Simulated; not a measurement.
# Cu2TmGe2, r2SCAN: a self-consistent calculation at fixed positions

Program: an electronic-structure code (development build), plane waves with its own PAW datasets. The cell is strained, with displaced atoms. It was generated, and needn't be a real material.

## Input

Lengths are in Å, energies in eV and positions fractional. Keys for the starting density, mixing and convergence are left out.

```yaml
crystal:
  lattice:
    - [0.050189, 4.075695, 0.06195]
    - [4.143776, 0.050189, 0.021649]
    - [2.068973, 1.982792, -5.265883]
  atoms:
    - { symbol: Cu, position: [0.409548, 0.408161, 0.223078] }
    - { symbol: Cu, position: [0.605322, 0.614901, 0.769509] }
    - { symbol: Tm, position: [0.986208, 0.957029, 0.003148] }
    - { symbol: Ge, position: [0.788484, 0.28209, 0.462167] }
    - { symbol: Ge, position: [0.22943, 0.792528, 0.469061] }
kpoints:
  mp_grid: { grid: [5, 5, 4], shift: [0.0, 0.0, 0.0] }
magnetization:
  spin_polarized: false
scf:
  occupations: { method: tetrahedron }
  lower_state_search: standard
hamiltonian:
  pseudopotentials: { kind: paw }
  xc: r2scan
basis:
  ecutwfc: 500
```

## Result

- Free energy: -34791.3484 eV per cell, -6958.2697 eV per atom (its zero depends on the PAW datasets)
- Valence electrons: 89
- k-points at the start of the run: 51
- Spin: not polarised

Electrons near each atom are the smooth valence density's integral over a sphere (radii in Å: Cu 1.40, Tm 1.40, Ge 1.40). The spheres may overlap, only waves up to 11 Å⁻¹ are summed, and the values aren't ionic charges.

| Atom | Electrons |
|---|---|
| Cu 1 | 18.88 |
| Cu 2 | 18.66 |
| Tm 3 | 20.81 |
| Ge 4 | 13.06 |
| Ge 5 | 13.09 |

Long-wave Fourier components of the smooth valence density, as the integral over the cell of the density times exp(-iG·r), in electrons:

| h k l | d, Å | Re | Im |
|---|---|---|---|
| 0 0 1 | 5.306 | 1.15 | -5.50 |
| 0 1 0 | 3.872 | -7.68 | 6.50 |
| 0 1 1 | 3.846 | -6.86 | 5.58 |
| 1 0 0 | 3.842 | -4.44 | 2.56 |
| 1 0 1 | 3.765 | -7.89 | 1.13 |
| 1 1 1 | 2.940 | 24.1 | 3.84 |
| 1 -1 0 | 2.870 | 25.4 | -5.36 |
| 1 0 -1 | 2.712 | 23.7 | 1.74 |
| 0 1 -1 | 2.703 | 27.3 | 3.08 |
| 0 1 2 | 2.677 | 31.9 | 3.18 |
| 0 0 2 | 2.653 | 4.60 | 5.66 |
| 1 0 2 | 2.632 | 33.7 | 1.57 |
| 1 1 0 | 2.604 | 38.5 | -0.94 |
| 1 1 2 | 2.541 | 30.2 | 6.88 |

This state isn't known to be the ground state. Spin polarisation was switched off, and a magnetic state may lie much lower.
